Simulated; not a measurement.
# O6F2Be4B2, a composed functional: a self-consistent calculation at fixed positions

Program: an electronic-structure code (development build), plane waves with its own PAW datasets. The cell matches entry 1511453 of the Crystallography Open Database, at 0.975 times its volume per atom.

## Input

Lengths are in Å, energies in eV and positions fractional. Keys for the starting density, mixing and convergence are left out.

```yaml
crystal:
  lattice:
    - [3.81111746, 2.2008001, 0.0]
    - [3.81111746, -2.2008001, 0.0]
    - [2.53342385, 0.0, -8.24528098]
  atoms:
    - { symbol: O, position: [0.0608, 0.9392, 0.25] }
    - { symbol: O, position: [0.9392, 0.0608, 0.75] }
    - { symbol: F, position: [0.5, 0.0, 0.0] }
    - { symbol: F, position: [0.0, 0.5, 0.5] }
    - { symbol: Be, position: [0.4378, 0.9356, 0.1814] }
    - { symbol: Be, position: [0.0644, 0.5622, 0.3186] }
    - { symbol: Be, position: [0.5622, 0.0644, 0.8186] }
    - { symbol: Be, position: [0.9356, 0.4378, 0.6814] }
    - { symbol: B, position: [0.7503, 0.2497, 0.25] }
    - { symbol: B, position: [0.2497, 0.7503, 0.75] }
    - { symbol: O, position: [0.5602, 0.7486, 0.7522] }
    - { symbol: O, position: [0.2514, 0.4398, 0.7478] }
    - { symbol: O, position: [0.4398, 0.2514, 0.2478] }
    - { symbol: O, position: [0.7486, 0.5602, 0.2522] }
kpoints:
  mp_grid: { grid: [5, 5, 3], shift: [0.5, 0.5, 0.5] }
magnetization:
  spin_polarized: false
scf:
  occupations: { method: fermi_dirac }
  lower_state_search: "off"
hamiltonian:
  pseudopotentials: { kind: paw }
  xc: { exchange: r2scan, correlation: pbesol }
basis:
  ecutwfc: 500
```

## Result

- Free energy: -5753.0901 eV per cell, -410.9350 eV per atom (its zero depends on the PAW datasets)
- Energy extrapolated to zero smearing: -5753.0901 eV per cell
- Valence electrons: 64
- k-points at the start of the run: 24
- Spin: not polarised

Electrons near each atom are the smooth valence density's integral over a sphere (radii in Å: O 0.95, F 0.96, Be 1.31, B 1.15). The spheres may overlap, only waves up to 11 Å⁻¹ are summed, and the values aren't ionic charges.

| Atom | Electrons |
|---|---|
| O 1 | 6.08 |
| O 2 | 6.08 |
| F 3 | 6.91 |
| F 4 | 6.91 |
| Be 5 | 5.24 |
| Be 6 | 5.24 |
| Be 7 | 5.24 |
| Be 8 | 5.24 |
| B 9 | 5.43 |
| B 10 | 5.43 |
| O 11 | 6.06 |
| O 12 | 6.06 |
| O 13 | 6.06 |
| O 14 | 6.06 |

Long-wave Fourier components of the smooth valence density, as the integral over the cell of the density times exp(-iG·r), in electrons:

| h k l | d, Å | Re | Im |
|---|---|---|---|
| 0 0 2 | 4.123 | -24.9 | 0.00 |
| 0 1 0 | 3.768 | -0.11 | 0.00 |
| 1 0 0 | 3.768 | -0.11 | 0.00 |
| 1 1 0 | 3.643 | -8.32 | 0.00 |
| 1 0 1 | 3.642 | -8.75 | 0.00 |
| 0 1 1 | 3.642 | 8.75 | 0.00 |
| 0 1 -1 | 3.245 | 16.6 | 0.00 |
| 1 0 -1 | 3.245 | -16.6 | 0.00 |
| 1 1 2 | 3.243 | -16.3 | 0.00 |
| 0 1 2 | 3.019 | -0.25 | 0.00 |
| 1 0 2 | 3.019 | -0.25 | 0.00 |
| 0 1 -2 | 2.592 | 0.38 | 0.00 |
| 1 0 -2 | 2.592 | 0.38 | 0.00 |
| 1 1 -2 | 2.402 | -12.8 | 0.00 |

This state isn't known to be the ground state.
